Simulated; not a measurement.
# La3Mg3Au3, r2SCAN: a self-consistent calculation at fixed positions

Program: an electronic-structure code (development build), plane waves with its own PAW datasets. The cell is disordered. It was generated, and needn't be a real material.

## Input

Lengths are in Å, energies in eV and positions fractional. Keys for the starting density, mixing and convergence are left out.

```yaml
crystal:
  lattice:
    - [5.699293, 0.025545, 0.422457]
    - [-0.126883, 7.116667, -0.642988]
    - [-0.258767, -0.524656, 5.788562]
  atoms:
    - { symbol: La, position: [0.270195, 0.760857, 0.114831] }
    - { symbol: La, position: [0.726822, 0.335206, 0.364687] }
    - { symbol: La, position: [0.734679, 0.876392, 0.486877] }
    - { symbol: Mg, position: [0.113211, 0.338751, 0.980568] }
    - { symbol: Mg, position: [0.487775, 0.107594, 0.925472] }
    - { symbol: Mg, position: [0.638907, 0.464472, 0.895381] }
    - { symbol: Au, position: [0.228326, 0.180735, 0.442685] }
    - { symbol: Au, position: [0.291671, 0.559043, 0.569194] }
    - { symbol: Au, position: [0.779351, 0.828405, 0.97293] }
kpoints:
  mp_grid: { grid: [3, 3, 3], shift: [0.5, 0.5, 0.5] }
magnetization:
  spin_polarized: false
scf:
  occupations: { method: fermi_dirac }
  lower_state_search: "off"
hamiltonian:
  pseudopotentials: { kind: paw }
  xc: r2scan
basis:
  ecutwfc: 500
```

## Result

- Free energy: -64065.1119 eV per cell, -7118.3458 eV per atom (its zero depends on the PAW datasets)
- Energy extrapolated to zero smearing: -64064.9883 eV per cell
- Valence electrons: 120
- k-points at the start of the run: 14
- Spin: not polarised

Electrons near each atom are the smooth valence density's integral over a sphere (radii in Å: La 1.40, Mg 1.40, Au 1.40). The spheres may overlap, only waves up to 11 Å⁻¹ are summed, and the values aren't ionic charges.

| Atom | Electrons |
|---|---|
| La 1 | 8.26 |
| La 2 | 8.28 |
| La 3 | 8.23 |
| Mg 4 | 8.90 |
| Mg 5 | 9.06 |
| Mg 6 | 9.09 |
| Au 7 | 17.86 |
| Au 8 | 17.86 |
| Au 9 | 18.01 |

Long-wave Fourier components of the smooth valence density, as its integral over the cell times exp(-iG·r), in electrons:

| h k l | d, Å | Re | Im |
|---|---|---|---|
| 0 1 0 | 7.031 | -4.93 | -2.30 |
| 0 0 1 | 5.723 | 2.28 | 2.47 |
| 1 0 0 | 5.712 | -9.77 | -7.87 |
| 0 1 -1 | 4.885 | 11.9 | 20.7 |
| 1 -1 0 | 4.466 | 18.7 | 11.7 |
| 1 1 0 | 4.401 | -16.1 | 11.0 |
| 0 1 1 | 4.096 | 2.04 | 3.86 |
| 1 0 1 | 4.096 | -3.79 | 18.5 |
| 1 0 -1 | 3.992 | 2.96 | 31.6 |
| 1 -1 1 | 3.773 | -8.17 | -5.72 |
| 1 1 -1 | 3.654 | -1.02 | 1.57 |
| 0 2 0 | 3.516 | -8.19 | 4.60 |
| 1 1 1 | 3.344 | -19.0 | -0.04 |
| 1 -1 -1 | 3.313 | 0.49 | -10.5 |

This state isn't known to be the ground state.
